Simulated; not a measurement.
# Ge2Ti6B, PBE: a self-consistent calculation at fixed positions

Program: an electronic-structure code (development build), plane waves with its own PAW datasets. The cell is a known structure type with other elements put in, then strained and with its atoms displaced. It was generated, and needn't be a real material.

## Input

Lengths are in Å, energies in eV and positions fractional. Keys for the starting density, mixing and convergence are left out.

```yaml
crystal:
  lattice:
    - [3.451033, 5.993777, -0.04429]
    - [-3.392318, 5.959878, -0.057809]
    - [0.006635, -0.028927, 3.315119]
  atoms:
    - { symbol: Ge, position: [0.340039, 0.315762, 0.52951] }
    - { symbol: Ge, position: [0.664409, 0.652798, 0.540105] }
    - { symbol: Ti, position: [0.60141, 0.384242, 0.004268] }
    - { symbol: Ti, position: [0.387801, 0.014163, 0.031071] }
    - { symbol: Ti, position: [0.992872, 0.625149, 0.95159] }
    - { symbol: Ti, position: [0.238199, 0.765031, 0.479434] }
    - { symbol: Ti, position: [0.759076, 0.014914, 0.507648] }
    - { symbol: Ti, position: [0.010118, 0.212769, 0.447093] }
    - { symbol: B, position: [0.990733, 0.993157, 0.032304] }
kpoints:
  mp_grid: { grid: [3, 3, 5], shift: [0.5, 0.0, 0.0] }
magnetization:
  spin_polarized: true
  magnetic_field: -61.06
scf:
  occupations: { method: fermi_dirac, width: 0.0981 }
hamiltonian:
  pseudopotentials: { kind: paw }
  xc: pbe
basis:
  ecutwfc: 420
```

## Result

- Free energy: -23748.4991 eV per cell, -2638.7221 eV per atom (its zero depends on the PAW datasets)
- Energy extrapolated to zero smearing: -23748.3997 eV per cell
- Valence electrons: 103
- k-points at the start of the run: 23
- Spin: collinear, with every site's spin moment under 0.01 μB

Electrons near each atom are the smooth valence density's integral over a sphere (radii in Å: Ge 1.40, Ti 1.40, B 1.15). The spheres may overlap, only waves up to 11 Å⁻¹ are summed, and the values aren't ionic charges.

| Atom | Electrons |
|---|---|
| Ge 1 | 13.38 |
| Ge 2 | 13.22 |
| Ti 3 | 11.02 |
| Ti 4 | 11.03 |
| Ti 5 | 10.91 |
| Ti 6 | 11.11 |
| Ti 7 | 11.22 |
| Ti 8 | 11.21 |
| B 9 | 3.01 |

Long-wave Fourier components of the smooth valence density, as its integral over the cell times exp(-iG·r), in electrons:

| h k l | d, Å | Re | Im |
|---|---|---|---|
| 1 1 0 | 5.976 | -1.68 | 1.02 |
| 1 0 0 | 5.964 | -4.77 | -0.41 |
| 0 1 0 | 5.913 | -0.68 | -2.33 |
| 2 1 0 | 3.458 | 4.81 | 4.62 |
| 1 2 0 | 3.428 | 5.53 | -1.29 |
| 1 -1 0 | 3.421 | 7.14 | -7.58 |
| 0 0 1 | 3.315 | -18.5 | 1.51 |
| 2 2 0 | 2.988 | -5.03 | -1.06 |
| 2 0 0 | 2.982 | -3.98 | 0.12 |
| 0 2 0 | 2.957 | -6.94 | -6.45 |
| 1 1 -1 | 2.920 | 1.57 | 5.95 |
| 0 1 -1 | 2.906 | 1.30 | 6.19 |
| 1 0 -1 | 2.904 | 1.98 | 1.94 |
| 1 0 1 | 2.891 | -3.68 | -1.05 |

This state isn't known to be the ground state.
